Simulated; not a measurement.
# Hf4Si2, PBEsol: a self-consistent calculation at fixed positions

Program: an electronic-structure code (development build), plane waves with its own PAW datasets. The cell is a known structure type with other elements put in, then strained and with its atoms displaced. It was generated, and needn't be a real material.

## Input

Lengths are in Å, energies in eV and positions fractional. Keys for the starting density, mixing and convergence are left out.

```yaml
crystal:
  lattice:
    - [-0.089883, -0.037088, 5.269906]
    - [3.334601, -3.262689, 2.601986]
    - [3.379306, 3.217511, -2.71424]
  atoms:
    - { symbol: Hf, position: [0.665231, 0.513791, 0.835686] }
    - { symbol: Hf, position: [0.143534, 0.21482, 0.473191] }
    - { symbol: Hf, position: [0.341296, 0.501666, 0.165274] }
    - { symbol: Hf, position: [0.827905, 0.841189, 0.508778] }
    - { symbol: Si, position: [0.236857, 0.029656, 0.993283] }
    - { symbol: Si, position: [0.718402, 0.012312, 0.99898] }
kpoints:
  mp_grid: { grid: [5, 4, 4], shift: [0.0, 0.0, 0.5] }
magnetization:
  spin_polarized: false
scf:
  occupations: { method: methfessel_paxton, width: 0.2652 }
  lower_state_search: "off"
hamiltonian:
  pseudopotentials: { kind: paw }
  xc: pbesol
basis:
  ecutwfc: 420
```

## Result

- Free energy: -63639.3470 eV per cell, -10606.5578 eV per atom (its zero depends on the PAW datasets)
- Energy extrapolated to zero smearing: -63639.3468 eV per cell
- Valence electrons: 112
- k-points at the start of the run: 40
- Spin: not polarised

Electrons near each atom are the smooth valence density's integral over a sphere (radii in Å: Hf 1.40, Si 1.40). The spheres may overlap, only waves up to 11 Å⁻¹ are summed, and the values aren't ionic charges.

| Atom | Electrons |
|---|---|
| Hf 1 | 24.04 |
| Hf 2 | 24.03 |
| Hf 3 | 24.03 |
| Hf 4 | 24.02 |
| Si 5 | 3.72 |
| Si 6 | 3.70 |

Long-wave Fourier components of the smooth valence density, as its integral over the cell times exp(-iG·r), in electrons:

| h k l | d, Å | Re | Im |
|---|---|---|---|
| 0 1 0 | 4.680 | -22.0 | -1.48 |
| 0 0 1 | 4.615 | -16.0 | -2.38 |
| 1 0 -1 | 4.213 | 0.23 | -1.00 |
| 1 1 -1 | 4.107 | 5.50 | -2.46 |
| 1 1 0 | 4.077 | -3.23 | 0.58 |
| 1 0 0 | 4.049 | 0.57 | 2.43 |
| 0 1 1 | 3.355 | -35.3 | 2.87 |
| 0 1 -1 | 3.221 | -24.7 | 2.72 |
| 2 1 -1 | 2.634 | 61.2 | -4.60 |
| 1 -1 -1 | 2.629 | -44.3 | -6.95 |
| 1 0 -2 | 2.621 | 42.2 | -0.74 |
| 1 2 0 | 2.576 | -43.7 | 9.58 |
| 1 1 -2 | 2.562 | -53.1 | 6.40 |
| 1 -1 0 | 2.555 | 46.3 | 8.43 |

This state isn't known to be the ground state.
